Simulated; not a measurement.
# Ru2CaTeO6, r2SCAN: a self-consistent calculation at fixed positions

Program: an electronic-structure code (development build), plane waves with its own PAW datasets. The cell is a known structure type with other elements put in, at an estimated volume. It was generated, and needn't be a real material.

## Input

Lengths are in Å, energies in eV and positions fractional. Keys for the starting density, mixing and convergence are left out.

```yaml
crystal:
  lattice:
    - [0.0, 3.823201, 3.823201]
    - [3.823201, 0.0, 3.823201]
    - [3.823201, 3.823201, 0.0]
  atoms:
    - { symbol: Ru, position: [0.25, 0.25, 0.25] }
    - { symbol: Ru, position: [0.75, 0.75, 0.75] }
    - { symbol: Ca, position: [0.0, 0.0, 0.0] }
    - { symbol: Te, position: [0.5, 0.5, 0.5] }
    - { symbol: O, position: [0.731, 0.269, 0.269] }
    - { symbol: O, position: [0.269, 0.731, 0.269] }
    - { symbol: O, position: [0.269, 0.731, 0.731] }
    - { symbol: O, position: [0.731, 0.269, 0.731] }
    - { symbol: O, position: [0.269, 0.269, 0.731] }
    - { symbol: O, position: [0.731, 0.731, 0.269] }
kpoints:
  mp_grid: { grid: [4, 4, 4], shift: [0.0, 0.0, 0.0] }
magnetization:
  spin_polarized: false
scf:
  occupations: { method: fermi_dirac, width: 0.1079 }
  lower_state_search: "off"
hamiltonian:
  pseudopotentials: { kind: paw }
  xc: r2scan
basis:
  ecutwfc: 500
```

## Result

- Free energy: -23994.1534 eV per cell, -2399.4153 eV per atom (its zero depends on the PAW datasets)
- Energy extrapolated to zero smearing: -23993.8613 eV per cell
- Valence electrons: 94
- k-points at the start of the run: 8
- Spin: not polarised

Electrons near each atom are the smooth valence density's integral over a sphere (radii in Å: Ru 1.40, Ca 1.40, Te 1.40, O 0.95). The spheres may overlap, only waves up to 11 Å⁻¹ are summed, and the values aren't ionic charges.

| Atom | Electrons |
|---|---|
| Ru 1 | 14.39 |
| Ru 2 | 14.39 |
| Ca 3 | 9.55 |
| Te 4 | 17.52 |
| O 5 | 5.89 |
| O 6 | 5.89 |
| O 7 | 5.89 |
| O 8 | 5.89 |
| O 9 | 5.89 |
| O 10 | 5.89 |

Long-wave Fourier components of the smooth valence density, as its integral over the cell times exp(-iG·r), in electrons:

| h k l | d, Å | Re | Im |
|---|---|---|---|
| 0 0 1 | 4.415 | -8.15 | 0.00 |
| 0 1 0 | 4.415 | -8.15 | 0.00 |
| 1 0 0 | 4.415 | -8.15 | 0.00 |
| 1 1 1 | 4.415 | -8.15 | 0.00 |
| 0 1 1 | 3.823 | 5.31 | 0.00 |
| 1 0 1 | 3.823 | 5.31 | 0.00 |
| 1 1 0 | 3.823 | 5.31 | 0.00 |
| 0 1 -1 | 2.703 | 23.0 | 0.00 |
| 1 0 -1 | 2.703 | 23.0 | 0.00 |
| 1 1 2 | 2.703 | 23.0 | 0.00 |
| 1 2 1 | 2.703 | 23.0 | 0.00 |
| 1 -1 0 | 2.703 | 23.0 | 0.00 |
| 2 1 1 | 2.703 | 23.0 | 0.00 |
| 0 1 2 | 2.305 | -1.98 | 0.00 |

This state isn't known to be the ground state.
